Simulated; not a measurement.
# Lu3InF, r2SCAN: a self-consistent calculation at fixed positions

Program: an electronic-structure code (development build), plane waves with its own PAW datasets. The cell is a known structure type with other elements put in, at an estimated volume. It was generated, and needn't be a real material.

## Input

Lengths are in Å, energies in eV and positions fractional. Keys for the starting density, mixing and convergence are left out.

```yaml
crystal:
  lattice:
    - [4.757183, 0.0, 0.0]
    - [0.0, 4.757183, 0.0]
    - [0.0, 0.0, 4.757183]
  atoms:
    - { symbol: Lu, position: [0.5, 0.5, 0.0] }
    - { symbol: Lu, position: [0.0, 0.5, 0.5] }
    - { symbol: Lu, position: [0.5, 0.0, 0.5] }
    - { symbol: In, position: [0.0, 0.0, 0.0] }
    - { symbol: F, position: [0.5, 0.5, 0.5] }
kpoints:
  mp_grid: { grid: [4, 4, 4], shift: [0.0, 0.0, 0.0] }
magnetization:
  spin_polarized: false
scf:
  occupations: { method: fermi_dirac }
  lower_state_search: "off"
hamiltonian:
  pseudopotentials: { kind: paw }
  xc: r2scan
basis:
  ecutwfc: 500
```

## Result

- Free energy: -50654.8893 eV per cell, -10130.9779 eV per atom (its zero depends on the PAW datasets)
- Energy extrapolated to zero smearing: -50654.8176 eV per cell
- Valence electrons: 95
- k-points at the start of the run: 10
- Spin: not polarised

Electrons near each atom are the smooth valence density's integral over a sphere (radii in Å: Lu 1.40, In 1.40, F 0.96). The spheres may overlap, only waves up to 11 Å⁻¹ are summed, and the values aren't ionic charges.

| Atom | Electrons |
|---|---|
| Lu 1 | 22.95 |
| Lu 2 | 22.95 |
| Lu 3 | 22.95 |
| In 4 | 11.48 |
| F 5 | 6.80 |

Long-wave Fourier components of the smooth valence density, as its integral over the cell times exp(-iG·r), in electrons:

| h k l | d, Å | Re | Im |
|---|---|---|---|
| 0 0 1 | 4.757 | -16.8 | 0.00 |
| 0 1 0 | 4.757 | -16.8 | 0.00 |
| 1 0 0 | 4.757 | -16.8 | 0.00 |
| 0 1 1 | 3.364 | -4.40 | 0.00 |
| 0 1 -1 | 3.364 | -4.40 | 0.00 |
| 1 0 1 | 3.364 | -4.40 | 0.00 |
| 1 0 -1 | 3.364 | -4.40 | 0.00 |
| 1 1 0 | 3.364 | -4.40 | 0.00 |
| 1 -1 0 | 3.364 | -4.40 | 0.00 |
| 1 1 1 | 2.747 | 50.6 | 0.00 |
| 1 1 -1 | 2.747 | 50.6 | 0.00 |
| 1 -1 1 | 2.747 | 50.6 | 0.00 |
| 1 -1 -1 | 2.747 | 50.6 | 0.00 |
| 0 0 2 | 2.379 | 54.5 | 0.00 |

This state isn't known to be the ground state.
